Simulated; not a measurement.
# Ag2Na6Se4, r2SCAN +U: a self-consistent calculation at fixed positions

Program: an electronic-structure code (development build), plane waves with its own PAW datasets. The cell is a known structure type with other elements put in, then strained and with its atoms displaced. It was generated, and needn't be a real material.

## Input

Lengths are in Å, energies in eV and positions fractional. Keys for the starting density, mixing and convergence are left out.

```yaml
crystal:
  lattice:
    - [-0.110369, 0.091322, 7.193184]
    - [6.528606, -0.073903, -0.10211]
    - [3.246622, 6.415297, -3.564344]
  atoms:
    - { symbol: Ag, position: [0.999626, 0.000441, 0.999057] }
    - { symbol: Ag, position: [0.503498, 0.000637, 0.998015] }
    - { symbol: Na, position: [0.24461, 0.501972, 0.997795] }
    - { symbol: Na, position: [0.74446, 0.506731, 0.989875] }
    - { symbol: Se, position: [0.125252, 0.147007, 0.258392] }
    - { symbol: Se, position: [0.864775, 0.858309, 0.745257] }
    - { symbol: Se, position: [0.369001, 0.398597, 0.736025] }
    - { symbol: Se, position: [0.628003, 0.600469, 0.257569] }
    - { symbol: Na, position: [0.477764, 0.772198, 0.460518] }
    - { symbol: Na, position: [0.023107, 0.228862, 0.53582] }
    - { symbol: Na, position: [0.523023, 0.227209, 0.543077] }
    - { symbol: Na, position: [0.98283, 0.765787, 0.462906] }
kpoints:
  mp_grid: { grid: [3, 3, 3], shift: [0.5, 0.0, 0.5] }
magnetization:
  spin_polarized: false
scf:
  occupations: { method: fermi_dirac }
  lower_state_search: "off"
hamiltonian:
  pseudopotentials: { kind: paw }
  xc: r2scan
  hubbard:
    projectors: all-electron-ortho-atomic
    sites: [{ species: Ag, l: d, u_eff: 1.52 }]
basis:
  ecutwfc: 500
```

## Result

- Free energy: -46063.7294 eV per cell, -3838.6441 eV per atom (its zero depends on the PAW datasets)
- Energy extrapolated to zero smearing: -46063.7294 eV per cell
- Valence electrons: 156
- k-points at the start of the run: 14
- Spin: not polarised

Electrons near each atom are the smooth valence density's integral over a sphere (radii in Å: Ag 1.40, Na 1.40, Se 1.40). The spheres may overlap, only waves up to 11 Å⁻¹ are summed, and the values aren't ionic charges.

| Atom | Electrons |
|---|---|
| Ag 1 | 18.15 |
| Ag 2 | 18.10 |
| Na 3 | 8.27 |
| Na 4 | 8.30 |
| Se 5 | 15.16 |
| Se 6 | 15.19 |
| Se 7 | 15.16 |
| Se 8 | 15.14 |
| Na 9 | 8.26 |
| Na 10 | 8.29 |
| Na 11 | 8.28 |
| Na 12 | 8.28 |

Eigenvalues of the Hubbard occupation matrices (for one spin):

- Ag 1 4d: 0.94 1.00 1.00 1.00 1.00
- Ag 2 4d: 0.95 1.00 1.00 1.00 1.00

Long-wave Fourier components of the smooth valence density, as its integral over the cell times exp(-iG·r), in electrons:

| h k l | d, Å | Re | Im |
|---|---|---|---|
| 0 0 1 | 6.495 | 15.9 | 1.02 |
| 1 0 0 | 6.358 | -0.09 | 0.60 |
| 1 0 -1 | 6.224 | 1.02 | 2.13 |
| 0 1 0 | 5.883 | 16.3 | -0.01 |
| 0 1 1 | 5.780 | 16.5 | 1.13 |
| 1 -1 -1 | 4.907 | -0.48 | 0.23 |
| 1 1 0 | 4.760 | -1.23 | 0.38 |
| 1 -1 0 | 3.980 | 50.5 | 1.64 |
| 1 -1 -2 | 3.853 | -50.3 | -0.19 |
| 1 1 1 | 3.840 | -50.1 | -0.56 |
| 1 1 -1 | 3.838 | 49.8 | 1.01 |
| 1 0 1 | 3.751 | -0.27 | 0.44 |
| 1 0 -2 | 3.669 | 1.87 | -1.71 |
| 0 1 -1 | 3.645 | 9.36 | 0.58 |

This state isn't known to be the ground state.
